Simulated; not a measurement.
# Rb4Pd2O8Li2, a composed functional: a self-consistent calculation at fixed positions

Program: an electronic-structure code (development build), plane waves with its own PAW datasets. The cell is a known structure type with other elements put in, at an estimated volume. It was generated, and needn't be a real material.

## Input

Lengths are in Å, energies in eV and positions fractional. Keys for the starting density, mixing and convergence are left out.

```yaml
crystal:
  lattice:
    - [5.82058576, 0.0, 0.0]
    - [2.91029339, -5.85508353, 0.0]
    - [0.0, 0.0, -7.92343626]
  atoms:
    - { symbol: Rb, position: [0.3959, 0.2082, 0.0] }
    - { symbol: Rb, position: [0.6041, 0.7918, 0.5] }
    - { symbol: Pd, position: [0.3104, 0.3792, 0.5551] }
    - { symbol: Pd, position: [0.6896, 0.6208, 0.0551] }
    - { symbol: O, position: [0.1679, 0.6642, 0.5228] }
    - { symbol: O, position: [0.8321, 0.3358, 0.0228] }
    - { symbol: Rb, position: [0.9422, 0.1156, 0.3465] }
    - { symbol: Rb, position: [0.0578, 0.8844, 0.8465] }
    - { symbol: O, position: [0.3682, 0.2636, 0.3581] }
    - { symbol: O, position: [0.6318, 0.7364, 0.8581] }
    - { symbol: Li, position: [0.7935, 0.413, 0.7676] }
    - { symbol: Li, position: [0.2065, 0.587, 0.2676] }
    - { symbol: O, position: [0.1182, 0.2922, 0.6604] }
    - { symbol: O, position: [0.8818, 0.7078, 0.1604] }
    - { symbol: O, position: [0.5896, 0.2922, 0.6604] }
    - { symbol: O, position: [0.4104, 0.7078, 0.1604] }
kpoints:
  mp_grid: { grid: [4, 3, 3], shift: [0.0, 0.5, 0.0] }
magnetization:
  spin_polarized: false
scf:
  occupations: { method: fermi_dirac }
  lower_state_search: "off"
hamiltonian:
  pseudopotentials: { kind: paw }
  xc: { exchange: { rpw86: 0.46, rpbe: 0.54 }, correlation: pbe }
basis:
  ecutwfc: 420
```

## Result

- Free energy: -32114.7178 eV per cell, -2007.1699 eV per atom (its zero depends on the PAW datasets)
- Energy extrapolated to zero smearing: -32114.5275 eV per cell
- Valence electrons: 126
- k-points at the start of the run: 14
- Spin: not polarised

Electrons near each atom are the smooth valence density's integral over a sphere (radii in Å: Rb 1.40, Pd 1.40, O 0.95, Li 1.40). The spheres may overlap, only waves up to 11 Å⁻¹ are summed, and the values aren't ionic charges.

| Atom | Electrons |
|---|---|
| Rb 1 | 7.48 |
| Rb 2 | 7.48 |
| Pd 3 | 20.01 |
| Pd 4 | 20.01 |
| O 5 | 5.80 |
| O 6 | 5.80 |
| Rb 7 | 7.47 |
| Rb 8 | 7.47 |
| O 9 | 5.79 |
| O 10 | 5.79 |
| Li 11 | 3.71 |
| Li 12 | 3.71 |
| O 13 | 5.81 |
| O 14 | 5.81 |
| O 15 | 5.81 |
| O 16 | 5.81 |

Long-wave Fourier components of the smooth valence density, as its integral over the cell times exp(-iG·r), in electrons:

| h k l | d, Å | Re | Im |
|---|---|---|---|
| 0 1 0 | 5.855 | -25.4 | 0.00 |
| 1 0 0 | 5.212 | -11.2 | 0.00 |
| 1 1 0 | 5.212 | -11.2 | 0.00 |
| 0 1 1 | 4.709 | 10.4 | 19.9 |
| 0 1 -1 | 4.709 | -10.4 | 19.9 |
| 1 0 1 | 4.354 | 4.45 | 30.4 |
| 1 0 -1 | 4.354 | -4.45 | 30.4 |
| 1 1 1 | 4.354 | -4.45 | -30.4 |
| 1 1 -1 | 4.354 | 4.45 | -30.4 |
| 0 0 2 | 3.962 | 22.4 | -17.4 |
| 0 1 2 | 3.281 | -12.6 | 22.2 |
| 0 1 -2 | 3.281 | -12.6 | -22.2 |
| 1 -1 0 | 3.242 | 26.1 | 0.00 |
| 1 2 0 | 3.242 | 26.1 | 0.00 |

This state isn't known to be the ground state.
